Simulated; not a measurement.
# AlPZrZnCu2, PBE +U: a self-consistent calculation at fixed positions

Program: an electronic-structure code (development build), plane waves with its own PAW datasets. The cell is a stack of two films. It was generated, and needn't be a real material.

## Input

Lengths are in Å, energies in eV and positions fractional. Keys for the starting density, mixing and convergence are left out.

```yaml
crystal:
  lattice:
    - [4.135544, 0.056376, -0.048437]
    - [-2.018949, 3.675484, 0.029808]
    - [-0.089033, 0.011863, 7.431629]
  atoms:
    - { symbol: Al, position: [0.307074, 0.175346, 0.136648] }
    - { symbol: P, position: [0.637134, 0.823448, 0.231192] }
    - { symbol: Zr, position: [0.746355, 0.228553, 0.760393] }
    - { symbol: Zn, position: [0.466469, 0.604442, 0.479038] }
    - { symbol: Cu, position: [0.089502, 0.911061, 0.618368], spin: 1.0 }
    - { symbol: Cu, position: [0.419736, 0.581055, 0.88044], spin: 1.0 }
kpoints:
  mp_grid: { grid: [5, 5, 3], shift: [0.5, 0.5, 0.5] }
magnetization:
  spin_polarized: true
scf:
  occupations: { method: fermi_dirac }
  lower_state_search: "off"
hamiltonian:
  pseudopotentials: { kind: paw }
  xc: pbe
  hubbard:
    projectors: all-electron-ortho-atomic
    sites: [{ species: Cu, l: d, u_eff: 6.45 }]
basis:
  ecutwfc: 420
```

## Result

- Free energy: -22043.3463 eV per cell, -3673.8911 eV per atom (its zero depends on the PAW datasets)
- Energy extrapolated to zero smearing: -22043.2855 eV per cell
- Valence electrons: 70
- k-points at the start of the run: 38
- Spin: collinear, with every site's spin moment under 0.01 μB

Electrons near each atom are the smooth valence density's integral over a sphere (radii in Å: Al 1.40, P 1.39, Zr 1.40, Zn 1.40, Cu 1.40). The spheres may overlap, only waves up to 11 Å⁻¹ are summed, and the values aren't ionic charges.

| Atom | Electrons |
|---|---|
| Al 1 | 1.97 |
| P 2 | 4.73 |
| Zr 3 | 10.07 |
| Zn 4 | 11.55 |
| Cu 5 | 18.69 |
| Cu 6 | 18.75 |

Long-wave Fourier components of the smooth valence density, as its integral over the cell times exp(-iG·r), in electrons:

| h k l | d, Å | Re | Im |
|---|---|---|---|
| 0 0 1 | 7.430 | -8.51 | 27.7 |
| 0 0 2 | 3.715 | 1.50 | 1.89 |
| 0 1 0 | 3.703 | -5.24 | 16.2 |
| 1 0 0 | 3.651 | -11.7 | -9.80 |
| 1 -1 0 | 3.569 | 15.7 | 8.53 |
| 0 1 1 | 3.319 | -13.8 | -6.20 |
| 0 1 -1 | 3.309 | -10.0 | -6.76 |
| 1 0 -1 | 3.302 | -16.0 | 0.38 |
| 1 0 1 | 3.252 | -5.87 | 4.68 |
| 1 -1 -1 | 3.245 | -6.85 | 10.9 |
| 1 -1 1 | 3.189 | -2.37 | 14.5 |
| 1 0 -2 | 2.630 | -5.43 | 16.7 |
| 0 1 2 | 2.627 | -6.94 | -15.8 |
| 0 1 -2 | 2.618 | -7.04 | 34.4 |

This state isn't known to be the ground state.
